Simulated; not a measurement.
# O4Ru2, PBEsol: a self-consistent calculation at fixed positions

Program: an electronic-structure code (development build), plane waves with its own PAW datasets. The cell is a known structure type with other elements put in, at an estimated volume. It was generated, and needn't be a real material.

## Input

Lengths are in Å, energies in eV and positions fractional. Keys for the starting density, mixing and convergence are left out.

```yaml
crystal:
  lattice:
    - [4.562121, 0.0, 0.0]
    - [0.0, 4.562121, 0.0]
    - [0.0, 0.0, 3.140333]
  atoms:
    - { symbol: O, position: [0.307, 0.307, 0.0] }
    - { symbol: O, position: [0.193, 0.807, 0.5] }
    - { symbol: O, position: [0.693, 0.693, 0.0] }
    - { symbol: O, position: [0.807, 0.193, 0.5] }
    - { symbol: Ru, position: [0.0, 0.0, 0.0], spin: 2, spin_axis: [-0.15769, 0.25068, 0.95514] }
    - { symbol: Ru, position: [0.5, 0.5, 0.5], spin: 2, spin_axis: [0.36739, 0.2769, -0.88789] }
kpoints:
  mp_grid: { grid: [4, 4, 6], shift: [0.5, 0.5, 0.0] }
magnetization:
  noncollinear: true
  spin_orbit: false
scf:
  occupations: { method: fermi_dirac, width: 0.125 }
hamiltonian:
  pseudopotentials: { kind: paw }
  xc: pbesol
basis:
  ecutwfc: 420
```

## Result

- Free energy: -13872.7234 eV per cell, -2312.1206 eV per atom (its zero depends on the PAW datasets)
- Energy extrapolated to zero smearing: -13872.6172 eV per cell
- Valence electrons: 56
- k-points at the start of the run: 12
- Spin: spinor wavefunctions, with every site's spin moment under 0.01 μB

Electrons near each atom are the smooth valence density's integral over a sphere (radii in Å: O 0.95, Ru 1.40). The spheres may overlap, only waves up to 11 Å⁻¹ are summed, and the values aren't ionic charges.

| Atom | Electrons |
|---|---|
| O 1 | 5.67 |
| O 2 | 5.67 |
| O 3 | 5.67 |
| O 4 | 5.67 |
| Ru 5 | 15.66 |
| Ru 6 | 15.66 |

Long-wave Fourier components of the smooth valence density, as its integral over the cell times exp(-iG·r), in electrons:

| h k l | d, Å | Re | Im |
|---|---|---|---|
| 1 1 0 | 3.226 | 22.3 | 0.00 |
| 1 -1 0 | 3.226 | 22.3 | 0.00 |
| 0 1 1 | 2.587 | 10.9 | 0.00 |
| 0 1 -1 | 2.587 | 10.9 | 0.00 |
| 1 0 1 | 2.587 | 10.9 | 0.00 |
| 1 0 -1 | 2.587 | 10.9 | 0.00 |
| 0 2 0 | 2.281 | 3.62 | 0.00 |
| 2 0 0 | 2.281 | 3.62 | 0.00 |
| 1 1 1 | 2.250 | -12.0 | 0.00 |
| 1 1 -1 | 2.250 | -12.0 | 0.00 |
| 1 -1 1 | 2.250 | 12.0 | 0.00 |
| 1 -1 -1 | 2.250 | 12.0 | 0.00 |
| 1 2 0 | 2.040 | 7.58 | 0.00 |
| 1 -2 0 | 2.040 | -7.58 | 0.00 |

This state isn't known to be the ground state.
